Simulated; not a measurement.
# SrAs, PBE: a self-consistent calculation at fixed positions

Program: an electronic-structure code (development build), plane waves with its own PAW datasets. The cell is a known structure type with other elements put in, at an estimated volume. It was generated, and needn't be a real material.

## Input

Lengths are in Å, energies in eV and positions fractional. Keys for the starting density, mixing and convergence are left out.

```yaml
crystal:
  lattice:
    - [0.0, 3.005069, 3.005069]
    - [3.005069, 0.0, 3.005069]
    - [3.005069, 3.005069, 0.0]
  atoms:
    - { symbol: Sr, position: [0.0, 0.0, 0.0] }
    - { symbol: As, position: [0.5, 0.5, 0.5] }
kpoints:
  mp_grid: { grid: [5, 5, 5], shift: [0.0, 0.0, 0.0] }
magnetization:
  spin_polarized: false
scf:
  occupations: { method: fermi_dirac }
  lower_state_search: "off"
hamiltonian:
  pseudopotentials: { kind: paw }
  xc: pbe
basis:
  ecutwfc: 420
```

## Result

- Free energy: -8401.7165 eV per cell, -4200.8583 eV per atom (its zero depends on the PAW datasets)
- Energy extrapolated to zero smearing: -8401.6824 eV per cell
- Valence electrons: 25
- k-points at the start of the run: 10
- Spin: not polarised

Electrons near each atom are the smooth valence density's integral over a sphere (radii in Å: Sr 1.40, As 1.40). The spheres may overlap, only waves up to 11 Å⁻¹ are summed, and the values aren't ionic charges.

| Atom | Electrons |
|---|---|
| Sr 1 | 8.15 |
| As 2 | 14.06 |

Long-wave Fourier components of the smooth valence density, as the integral over the cell of the density times exp(-iG·r), in electrons:

| h k l | d, Å | Re | Im |
|---|---|---|---|
| 0 0 1 | 3.470 | -5.60 | 0.00 |
| 0 1 0 | 3.470 | -5.60 | 0.00 |
| 1 0 0 | 3.470 | -5.60 | 0.00 |
| 1 1 1 | 3.470 | -5.60 | 0.00 |
| 0 1 1 | 3.005 | 14.7 | 0.00 |
| 1 0 1 | 3.005 | 14.7 | 0.00 |
| 1 1 0 | 3.005 | 14.7 | 0.00 |
| 0 1 -1 | 2.125 | 10.2 | 0.00 |
| 1 0 -1 | 2.125 | 10.2 | 0.00 |
| 1 1 2 | 2.125 | 10.2 | 0.00 |
| 1 -1 0 | 2.125 | 10.2 | 0.00 |
| 1 2 1 | 2.125 | 10.2 | 0.00 |
| 2 1 1 | 2.125 | 10.2 | 0.00 |
| 0 1 2 | 1.812 | -4.62 | 0.00 |

This state isn't known to be the ground state.
